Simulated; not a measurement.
# Pt6Sn2, a composed functional: a self-consistent calculation at fixed positions

Program: an electronic-structure code (development build), plane waves with its own PAW datasets. The cell is a known structure type with other elements put in, at an estimated volume. It was generated, and needn't be a real material.

## Input

Lengths are in Å, energies in eV and positions fractional. Keys for the starting density, mixing and convergence are left out.

```yaml
crystal:
  lattice:
    - [5.631794, 0.0, 0.0]
    - [0.0, 4.510909, 0.0]
    - [0.0, 0.0, 4.892244]
  atoms:
    - { symbol: Pt, position: [0.0, 0.25, 0.6631] }
    - { symbol: Pt, position: [0.5, 0.25, 0.6631] }
    - { symbol: Pt, position: [0.5, 0.75, 0.3369] }
    - { symbol: Pt, position: [0.0, 0.75, 0.3369] }
    - { symbol: Pt, position: [0.25, 0.75, 0.8277] }
    - { symbol: Pt, position: [0.75, 0.25, 0.1723] }
    - { symbol: Sn, position: [0.25, 0.25, 0.1687] }
    - { symbol: Sn, position: [0.75, 0.75, 0.8313] }
kpoints:
  mp_grid: { grid: [3, 4, 4], shift: [0.5, 0.5, 0.0] }
magnetization:
  spin_polarized: false
scf:
  occupations: { method: methfessel_paxton, width: 0.1896 }
  lower_state_search: "off"
hamiltonian:
  pseudopotentials: { kind: paw }
  xc: { exchange: rpw86, correlation: pbe }
basis:
  ecutwfc: 420
```

## Result

- Free energy: -87754.1547 eV per cell, -10969.2693 eV per atom (its zero depends on the PAW datasets)
- Energy extrapolated to zero smearing: -87754.1534 eV per cell
- Valence electrons: 136
- k-points at the start of the run: 12
- Spin: not polarised

Electrons near each atom are the smooth valence density's integral over a sphere (radii in Å: Pt 1.40, Sn 1.40). The spheres may overlap, only waves up to 11 Å⁻¹ are summed, and the values aren't ionic charges.

| Atom | Electrons |
|---|---|
| Pt 1 | 17.19 |
| Pt 2 | 17.19 |
| Pt 3 | 17.19 |
| Pt 4 | 17.19 |
| Pt 5 | 17.18 |
| Pt 6 | 17.18 |
| Sn 7 | 12.49 |
| Sn 8 | 12.49 |

Long-wave Fourier components of the smooth valence density, as its integral over the cell times exp(-iG·r), in electrons:

| h k l | d, Å | Re | Im |
|---|---|---|---|
| 0 0 1 | 4.892 | -5.99 | 0.00 |
| 1 0 1 | 3.693 | 5.98 | 0.00 |
| 1 0 -1 | 3.693 | -5.98 | 0.00 |
| 1 1 0 | 3.521 | 6.37 | 0.00 |
| 1 -1 0 | 3.521 | -6.37 | 0.00 |
| 0 1 1 | 3.316 | 4.22 | 0.00 |
| 0 1 -1 | 3.316 | -4.22 | 0.00 |
| 1 1 1 | 2.858 | 2.17 | 0.00 |
| 1 1 -1 | 2.858 | 2.17 | 0.00 |
| 1 -1 1 | 2.858 | -2.17 | 0.00 |
| 1 -1 -1 | 2.858 | -2.17 | 0.00 |
| 2 0 0 | 2.816 | 5.05 | 0.00 |
| 0 0 2 | 2.446 | -32.6 | 0.00 |
| 2 0 1 | 2.441 | -32.5 | 0.00 |

This state isn't known to be the ground state.
